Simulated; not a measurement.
# PdHgCl6K2, PBE: a self-consistent calculation at fixed positions

Program: an electronic-structure code (development build), plane waves with its own PAW datasets. The cell is a known structure type with other elements put in, at an estimated volume. It was generated, and needn't be a real material.

## Input

Lengths are in Å, energies in eV and positions fractional. Keys for the starting density, mixing and convergence are left out.

```yaml
crystal:
  lattice:
    - [0.0, 7.433622, 0.0]
    - [7.433622, 0.0, 0.0]
    - [3.716811, 3.716811, -5.438187]
  atoms:
    - { symbol: Pd, position: [0.0, 0.0, 0.0] }
    - { symbol: Hg, position: [0.5, 0.5, 0.0] }
    - { symbol: Cl, position: [0.288, 0.288, 0.424] }
    - { symbol: Cl, position: [0.712, 0.712, 0.576] }
    - { symbol: K, position: [0.75, 0.25, 0.5] }
    - { symbol: K, position: [0.25, 0.75, 0.5] }
    - { symbol: Cl, position: [0.218, 0.218, 0.0] }
    - { symbol: Cl, position: [0.218, 0.782, 0.0] }
    - { symbol: Cl, position: [0.782, 0.782, 0.0] }
    - { symbol: Cl, position: [0.782, 0.218, 0.0] }
kpoints:
  mp_grid: { grid: [3, 3, 4], shift: [0.5, 0.5, 0.0] }
magnetization:
  spin_polarized: false
scf:
  occupations: { method: fermi_dirac }
  lower_state_search: "off"
hamiltonian:
  pseudopotentials: { kind: paw }
  xc: pbe
total_charge: 1
basis:
  ecutwfc: 420
```

## Result

- Free energy: -30352.6441 eV per cell, -3035.2644 eV per atom (its zero depends on the PAW datasets)
- Energy extrapolated to zero smearing: -30352.5027 eV per cell
- Valence electrons: 97
- k-points at the start of the run: 14
- Spin: not polarised

Electrons near each atom are the smooth valence density's integral over a sphere (radii in Å: Pd 1.40, Hg 1.40, Cl 1.28, K 1.40). The spheres may overlap, only waves up to 11 Å⁻¹ are summed, and the values aren't ionic charges.

| Atom | Electrons |
|---|---|
| Pd 1 | 17.30 |
| Hg 2 | 18.58 |
| Cl 3 | 6.20 |
| Cl 4 | 6.20 |
| K 5 | 7.75 |
| K 6 | 7.75 |
| Cl 7 | 6.18 |
| Cl 8 | 6.18 |
| Cl 9 | 6.18 |
| Cl 10 | 6.18 |

Long-wave Fourier components of the smooth valence density, as its integral over the cell times exp(-iG·r), in electrons:

| h k l | d, Å | Re | Im |
|---|---|---|---|
| 0 1 0 | 6.137 | 0.35 | 0.00 |
| 0 1 1 | 6.137 | 0.35 | 0.00 |
| 1 0 0 | 6.137 | 0.35 | 0.00 |
| 1 0 1 | 6.137 | 0.35 | 0.00 |
| 0 0 1 | 5.438 | 30.7 | 0.00 |
| 1 1 1 | 5.256 | 30.0 | 0.00 |
| 1 -1 0 | 5.256 | 30.0 | 0.00 |
| 1 1 0 | 3.780 | 32.4 | 0.00 |
| 1 1 2 | 3.780 | 32.4 | 0.00 |
| 1 -1 1 | 3.780 | 32.4 | 0.00 |
| 1 -1 -1 | 3.780 | 32.4 | 0.00 |
| 0 2 1 | 3.717 | 31.9 | 0.00 |
| 2 0 1 | 3.717 | 31.9 | 0.00 |
| 0 1 2 | 3.259 | 7.27 | 0.00 |

This state isn't known to be the ground state.
